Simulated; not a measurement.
# Mg2Cr4F8Zn2Fe4O8, a composed functional: a self-consistent calculation at fixed positions

Program: an electronic-structure code (development build), plane waves with its own PAW datasets. The cell is a stack of two films. It was generated, and needn't be a real material.

## Input

Lengths are in Å, energies in eV and positions fractional. Keys for the starting density, mixing and convergence are left out.

```yaml
crystal:
  lattice:
    - [6.137572, -0.014273, 0.0191]
    - [3.081147, -5.339687, -0.05033]
    - [0.033054, 0.119659, 10.610448]
  atoms:
    - { symbol: Mg, position: [0.561205, 0.826386, 0.237673] }
    - { symbol: Mg, position: [0.242051, 0.460635, 0.122626] }
    - { symbol: Cr, position: [0.091235, 0.299279, 0.429181] }
    - { symbol: Cr, position: [0.580312, 0.318235, 0.44349] }
    - { symbol: Cr, position: [0.037829, 0.791092, 0.438647] }
    - { symbol: Cr, position: [0.859883, 0.134912, 0.203883] }
    - { symbol: F, position: [0.717153, 0.047478, 0.322813] }
    - { symbol: F, position: [0.595606, 0.276775, 0.068487] }
    - { symbol: F, position: [0.697025, 0.473674, 0.326744] }
    - { symbol: F, position: [0.206227, 0.48672, 0.328133] }
    - { symbol: F, position: [0.225838, 0.979448, 0.331525] }
    - { symbol: F, position: [0.057768, 0.289336, 0.043912] }
    - { symbol: F, position: [0.504949, 0.857163, 0.04133] }
    - { symbol: F, position: [0.022741, 0.857369, 0.066826] }
    - { symbol: Zn, position: [0.760609, 0.504363, 0.74314] }
    - { symbol: Zn, position: [0.440562, 0.158275, 0.641995] }
    - { symbol: Fe, position: [0.295903, 0.969883, 0.910377] }
    - { symbol: Fe, position: [0.162411, 0.753444, 0.681477] }
    - { symbol: Fe, position: [0.769473, 0.015356, 0.925743] }
    - { symbol: Fe, position: [0.303428, 0.476348, 0.917925] }
    - { symbol: O, position: [0.006923, 0.643427, 0.828212] }
    - { symbol: O, position: [0.467421, 0.136906, 0.833322] }
    - { symbol: O, position: [0.432343, 0.643529, 0.809417] }
    - { symbol: O, position: [0.34626, 0.498514, 0.575027] }
    - { symbol: O, position: [0.797724, 0.440063, 0.575692] }
    - { symbol: O, position: [0.30318, 0.966425, 0.588133] }
    - { symbol: O, position: [0.98571, 0.066795, 0.801192] }
    - { symbol: O, position: [0.793007, 0.963956, 0.591955] }
kpoints:
  mp_grid: { grid: [4, 4, 2], shift: [0.0, 0.0, 0.0] }
magnetization:
  spin_polarized: false
scf:
  occupations: { method: fermi_dirac }
  lower_state_search: "off"
hamiltonian:
  pseudopotentials: { kind: paw }
  xc: { exchange: rpw86, correlation: pbe }
basis:
  ecutwfc: 420
```

## Result

- Free energy: -53283.8565 eV per cell, -1902.9949 eV per atom (its zero depends on the PAW datasets)
- Energy extrapolated to zero smearing: -53283.2883 eV per cell
- Valence electrons: 268
- k-points at the start of the run: 20
- Spin: not polarised

Electrons near each atom are the smooth valence density's integral over a sphere (radii in Å: Mg 1.40, Cr 1.40, F 0.96, Zn 1.40, Fe 1.40, O 0.95). The spheres may overlap, only waves up to 11 Å⁻¹ are summed, and the values aren't ionic charges.

| Atom | Electrons |
|---|---|
| Mg 1 | 9.00 |
| Mg 2 | 9.41 |
| Cr 3 | 13.25 |
| Cr 4 | 13.81 |
| Cr 5 | 13.21 |
| Cr 6 | 13.78 |
| F 7 | 6.85 |
| F 8 | 6.76 |
| F 9 | 6.75 |
| F 10 | 6.76 |
| F 11 | 6.73 |
| F 12 | 6.66 |
| F 13 | 6.75 |
| F 14 | 6.72 |
| Zn 15 | 11.71 |
| Zn 16 | 11.95 |
| Fe 17 | 16.07 |
| Fe 18 | 16.17 |
| Fe 19 | 15.82 |
| Fe 20 | 16.10 |
| O 21 | 5.58 |
| O 22 | 5.67 |
| O 23 | 5.68 |
| O 24 | 5.73 |
| O 25 | 5.57 |
| O 26 | 5.53 |
| O 27 | 5.54 |
| O 28 | 5.55 |

Long-wave Fourier components of the smooth valence density, as its integral over the cell times exp(-iG·r), in electrons:

| h k l | d, Å | Re | Im |
|---|---|---|---|
| 0 0 1 | 10.608 | 2.60 | 12.5 |
| 0 1 0 | 5.332 | 14.6 | -12.1 |
| 1 1 0 | 5.330 | 26.0 | 31.2 |
| 1 0 0 | 5.308 | 1.71 | -19.5 |
| 0 0 2 | 5.304 | 9.35 | 25.6 |
| 0 1 -1 | 4.807 | 34.3 | 5.70 |
| 1 0 1 | 4.779 | 9.15 | -13.0 |
| 1 1 -1 | 4.774 | -0.98 | 3.42 |
| 1 1 1 | 4.752 | -7.64 | 4.09 |
| 0 1 1 | 4.721 | -2.04 | 3.02 |
| 1 0 -1 | 4.716 | -25.9 | 3.28 |
| 0 1 -2 | 3.803 | -1.11 | -17.9 |
| 1 0 2 | 3.784 | 5.13 | -12.5 |
| 1 1 -2 | 3.771 | -3.52 | 19.6 |

This state isn't known to be the ground state.
